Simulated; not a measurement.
# AsF2, r2SCAN: a self-consistent calculation at fixed positions

Program: an electronic-structure code (development build), plane waves with its own PAW datasets. The system is an isolated atom, molecule or cluster in a periodic box.

## Input

Lengths are in Å, energies in eV and positions fractional. Keys for the starting density, mixing and convergence are left out.

```yaml
crystal:
  lattice:
    - [12.16888, 0.0, 0.0]
    - [0.0, 9.572336, 0.0]
    - [0.0, 0.0, 8.925646]
  atoms:
    - { symbol: As, position: [0.494039819, 0.514208407, 0.50681647], spin: 2.0 }
    - { symbol: F, position: [0.632038411, 0.528517191, 0.512428715], spin: 0.0 }
    - { symbol: F, position: [0.367961589, 0.471482809, 0.487571285], spin: 0.0 }
kpoints:
  mp_grid: { grid: [1, 1, 1], shift: [0.0, 0.0, 0.0] }
magnetization:
  spin_polarized: true
scf:
  occupations: { method: fermi_dirac, width: 0.0624 }
hamiltonian:
  pseudopotentials: { kind: paw }
  xc: r2scan
basis:
  ecutwfc: 500
total_charge: 1
```

## Result

- Free energy: -6473.3653 eV per cell, -2157.7884 eV per atom (its zero depends on the PAW datasets)
- Energy extrapolated to zero smearing: -6473.3653 eV per cell
- Valence electrons: 28
- k-points at the start of the run: 1
- Spin: collinear, with every site's spin moment under 0.01 μB

Electrons near each atom are the smooth valence density's integral over a sphere (radii in Å: As 1.40, F 0.96). The spheres may overlap, only waves up to 11 Å⁻¹ are summed, and the values aren't ionic charges.

| Atom | Electrons |
|---|---|
| As 1 | 15.34 |
| F 2 | 6.72 |
| F 3 | 6.81 |

Long-wave Fourier components of the smooth valence density, as its integral over the cell times exp(-iG·r), in electrons:

| h k l | d, Å | Re | Im |
|---|---|---|---|
| 1 0 0 | 12.169 | -22.9 | -0.47 |
| 0 1 0 | 9.572 | -26.8 | 1.24 |
| 0 0 1 | 8.926 | -26.9 | 0.59 |
| 1 1 0 | 7.524 | 20.2 | -0.75 |
| 1 -1 0 | 7.524 | 23.7 | 1.67 |
| 1 0 1 | 7.197 | 21.2 | -0.12 |
| 1 0 -1 | 7.197 | 22.7 | 1.04 |
| 0 1 1 | 6.528 | 25.6 | -1.75 |
| 0 1 -1 | 6.528 | 26.1 | -0.62 |
| 2 0 0 | 6.084 | 11.3 | 0.91 |
| 1 1 1 | 5.753 | -18.5 | 1.27 |
| 1 1 -1 | 5.753 | -20.3 | 0.16 |
| 1 -1 1 | 5.753 | -22.2 | -1.05 |
| 1 -1 -1 | 5.753 | -23.3 | -2.15 |

This state isn't known to be the ground state.
